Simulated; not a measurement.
# Hf2Fe2O6, r2SCAN +U: a self-consistent calculation at fixed positions

Program: an electronic-structure code (development build), plane waves with its own PAW datasets. The cell is a slab in vacuum. It was generated, and needn't be a real material.

## Input

Lengths are in Å, energies in eV and positions fractional. Keys for the starting density, mixing and convergence are left out.

```yaml
crystal:
  lattice:
    - [5.542831, 0.0, 0.0]
    - [-2.362933, -4.614232, 0.0]
    - [0.0, 0.0, 13.162945]
  atoms:
    - { symbol: Hf, position: [0.523484, 0.337232, 0.117116] }
    - { symbol: Hf, position: [0.928702, 0.033214, 0.294645] }
    - { symbol: Fe, position: [0.94111, 0.052611, 0.050669], spin: 4.0 }
    - { symbol: Fe, position: [0.310938, 0.740318, 0.216992], spin: -4.0 }
    - { symbol: O, position: [0.233291, 0.462216, 0.090682] }
    - { symbol: O, position: [0.070154, 0.46736, 0.301822] }
    - { symbol: O, position: [0.157018, 0.995336, 0.181958] }
    - { symbol: O, position: [0.685644, 0.085202, 0.145032] }
    - { symbol: O, position: [0.808338, 0.653598, 0.02305] }
    - { symbol: O, position: [0.610153, 0.565711, 0.254018] }
kpoints:
  mp_grid: { grid: [4, 4, 1], shift: [0.0, 0.5, 0.0] }
magnetization:
  spin_polarized: true
scf:
  occupations: { method: fermi_dirac }
hamiltonian:
  pseudopotentials: { kind: paw }
  xc: r2scan
  hubbard:
    projectors: all-electron-ortho-atomic
    sites: [{ species: Fe, l: d, u_eff: 6.52 }]
basis:
  ecutwfc: 500
```

## Result

- Free energy: -43849.0376 eV per cell, -4384.9038 eV per atom (its zero depends on the PAW datasets)
- Energy extrapolated to zero smearing: -43849.0256 eV per cell
- Valence electrons: 120
- k-points at the start of the run: 8
- Spin: collinear
- Total spin moment of the cell: about -0.1 μB

Electrons near each atom are the smooth valence density's integral over a sphere (radii in Å: Hf 1.40, Fe 1.40, O 0.95). The spheres may overlap, only waves up to 11 Å⁻¹ are summed, and the values aren't ionic charges. The spin moments are the program's own, from other spheres that don't overlap.

| Atom | Electrons | Spin moment, μB |
|---|---|---|
| Hf 1 | 24.45 | 0.01 |
| Hf 2 | 23.86 | -0.01 |
| Fe 3 | 15.57 | 3.27 |
| Fe 4 | 15.79 | -3.26 |
| O 5 | 5.74 | -0.02 |
| O 6 | 5.73 | -0.02 |
| O 7 | 5.82 | -0.02 |
| O 8 | 5.82 | 0.01 |
| O 9 | 5.68 | 0.00 |
| O 10 | 5.65 | -0.01 |

Long-wave Fourier components of the smooth valence density, as its integral over the cell times exp(-iG·r), in electrons:

| h k l | d, Å | Re | Im |
|---|---|---|---|
| 0 0 1 | 13.163 | 45.0 | -87.1 |
| 0 0 2 | 6.582 | -26.8 | -38.5 |
| 1 0 0 | 4.934 | 9.81 | 6.15 |
| 1 0 1 | 4.620 | -9.78 | -1.05 |
| 1 0 -1 | 4.620 | -8.11 | 9.53 |
| 0 1 0 | 4.614 | 12.0 | -11.5 |
| 1 -1 0 | 4.564 | 26.1 | 9.07 |
| 0 0 3 | 4.388 | 2.00 | -2.59 |
| 0 1 1 | 4.354 | -8.08 | -21.4 |
| 0 1 -1 | 4.354 | 2.94 | -0.68 |
| 1 -1 1 | 4.312 | 21.8 | -22.9 |
| 1 -1 -1 | 4.312 | 2.36 | 4.46 |
| 1 0 2 | 3.948 | -6.74 | 35.4 |
| 1 0 -2 | 3.948 | 2.13 | -15.4 |

This state isn't known to be the ground state.
